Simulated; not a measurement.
# O6Te2, PBE with spin-orbit coupling: a self-consistent calculation at fixed positions

Program: an electronic-structure code (development build), plane waves with its own PAW datasets. The cell matches entry 7035629 of the Crystallography Open Database, at 0.997 times its volume per atom.

## Input

Lengths are in Å, energies in eV and positions fractional. Keys for the starting density, mixing and convergence are left out.

```yaml
crystal:
  lattice:
    - [2.316329, -4.321737, 0.0]
    - [0.0, 2.781604, -4.038002]
    - [2.873529, 4.321737, 0.0]
  atoms:
    - { symbol: O, position: [0.892, 0.75, 0.75] }
    - { symbol: O, position: [0.25, 0.392, 0.75] }
    - { symbol: O, position: [0.608, 0.108, 0.75] }
    - { symbol: O, position: [0.108, 0.25, 0.25] }
    - { symbol: O, position: [0.75, 0.608, 0.25] }
    - { symbol: O, position: [0.392, 0.892, 0.25] }
    - { symbol: Te, position: [0.0, 0.0, 0.0] }
    - { symbol: Te, position: [0.5, 0.5, 0.5] }
kpoints:
  mp_grid: { grid: [5, 5, 4], shift: [0.5, 0.5, 0.0] }
magnetization:
  noncollinear: true
  spin_orbit: true
scf:
  occupations: { method: fermi_dirac }
hamiltonian:
  pseudopotentials: { kind: paw_fr }
  xc: pbe
basis:
  ecutwfc: 420
```

## Result

- Free energy: -17360.8342 eV per cell, -2170.1043 eV per atom (its zero depends on the PAW datasets)
- Energy extrapolated to zero smearing: -17360.8342 eV per cell
- Valence electrons: 68
- k-points at the start of the run: 33
- Spin: spinor wavefunctions, with every site's spin moment under 0.01 μB

Electrons near each atom are the smooth valence density's integral over a sphere (radii in Å: O 0.95, Te 1.40). The spheres may overlap, only waves up to 11 Å⁻¹ are summed, and the values aren't ionic charges.

| Atom | Electrons |
|---|---|
| O 1 | 5.82 |
| O 2 | 5.82 |
| O 3 | 5.82 |
| O 4 | 5.82 |
| O 5 | 5.82 |
| O 6 | 5.82 |
| Te 7 | 15.30 |
| Te 8 | 15.30 |

Long-wave Fourier components of the smooth valence density, as its integral over the cell times exp(-iG·r), in electrons:

| h k l | d, Å | Re | Im |
|---|---|---|---|
| 0 1 1 | 3.559 | 23.0 | 0.00 |
| 1 0 -1 | 3.559 | 23.0 | 0.00 |
| 1 -1 0 | 3.559 | 23.0 | 0.00 |
| 0 1 -1 | 2.587 | 13.9 | 0.00 |
| 1 0 1 | 2.587 | 13.9 | 0.00 |
| 1 -1 -2 | 2.587 | 13.9 | 0.00 |
| 1 -2 -1 | 2.452 | 4.04 | 0.00 |
| 1 1 0 | 2.452 | 4.04 | 0.00 |
| 2 -1 -1 | 2.452 | 4.04 | 0.00 |
| 0 0 2 | 2.175 | -6.81 | 0.00 |
| 1 1 -1 | 2.136 | 16.8 | 0.00 |
| 1 -2 0 | 2.136 | -16.8 | 0.00 |
| 1 -2 -2 | 2.136 | 16.8 | 0.00 |
| 1 1 1 | 2.136 | -16.8 | 0.00 |

This state isn't known to be the ground state.
